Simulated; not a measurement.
# FeKS2O8, PBE: a self-consistent calculation at fixed positions

Program: an electronic-structure code (development build), plane waves with its own PAW datasets. The cell is strained, with displaced atoms. It was generated, and needn't be a real material.

## Input

Lengths are in Å, energies in eV and positions fractional. Keys for the starting density, mixing and convergence are left out.

```yaml
crystal:
  lattice:
    - [3.856306, 2.433332, -0.103986]
    - [3.95365, -2.587023, 0.041092]
    - [0.699425, 0.207393, -8.029063]
  atoms:
    - { symbol: Fe, position: [0.002394, 0.996215, 0.999477] }
    - { symbol: K, position: [0.006711, 0.99949, 0.500517] }
    - { symbol: S, position: [0.372634, 0.373877, 0.797454] }
    - { symbol: S, position: [0.634458, 0.629719, 0.202411] }
    - { symbol: O, position: [0.234286, 0.243471, 0.938633] }
    - { symbol: O, position: [0.765083, 0.762487, 0.063306] }
    - { symbol: O, position: [0.316013, 0.314087, 0.628075] }
    - { symbol: O, position: [0.685591, 0.689852, 0.373004] }
    - { symbol: O, position: [0.705578, 0.245283, 0.817572] }
    - { symbol: O, position: [0.753921, 0.296348, 0.180706] }
    - { symbol: O, position: [0.290436, 0.758807, 0.181707] }
    - { symbol: O, position: [0.243004, 0.698935, 0.818735] }
kpoints:
  mp_grid: { grid: [4, 4, 3], shift: [0.0, 0.5, 0.0] }
magnetization:
  spin_polarized: false
scf:
  occupations: { method: fermi_dirac, width: 0.0258 }
  lower_state_search: "off"
hamiltonian:
  pseudopotentials: { kind: paw }
  xc: pbe
basis:
  ecutwfc: 420
```

## Result

- Free energy: -12357.5275 eV per cell, -1029.7940 eV per atom (its zero depends on the PAW datasets)
- Energy extrapolated to zero smearing: -12357.5148 eV per cell
- Valence electrons: 85
- k-points at the start of the run: 24
- Spin: not polarised

Electrons near each atom are the smooth valence density's integral over a sphere (radii in Å: Fe 1.40, K 1.40, S 1.32, O 0.95). The spheres may overlap, only waves up to 11 Å⁻¹ are summed, and the values aren't ionic charges.

| Atom | Electrons |
|---|---|
| Fe 1 | 16.28 |
| K 2 | 7.83 |
| S 3 | 10.95 |
| S 4 | 10.58 |
| O 5 | 5.99 |
| O 6 | 6.03 |
| O 7 | 5.91 |
| O 8 | 5.90 |
| O 9 | 6.06 |
| O 10 | 6.00 |
| O 11 | 5.99 |
| O 12 | 6.07 |

Long-wave Fourier components of the smooth valence density, as its integral over the cell times exp(-iG·r), in electrons:

| h k l | d, Å | Re | Im |
|---|---|---|---|
| 0 0 1 | 8.013 | 22.2 | 0.06 |
| 0 1 0 | 4.298 | 8.59 | 0.34 |
| 1 0 0 | 4.129 | 9.11 | -0.40 |
| 0 0 2 | 4.007 | 7.11 | -0.10 |
| 1 1 0 | 3.885 | 20.5 | 0.42 |
| 1 0 1 | 3.827 | 23.2 | -0.09 |
| 0 1 1 | 3.795 | 22.7 | -0.23 |
| 0 1 -1 | 3.780 | -7.92 | 0.60 |
| 1 1 1 | 3.636 | -5.96 | 0.80 |
| 1 0 -1 | 3.532 | -6.51 | 0.11 |
| 1 1 -1 | 3.370 | 24.7 | 0.19 |
| 1 0 2 | 3.028 | 21.2 | -0.41 |
| 0 1 2 | 2.938 | 20.4 | 0.09 |
| 1 1 2 | 2.934 | 0.01 | -0.23 |

This state isn't known to be the ground state.
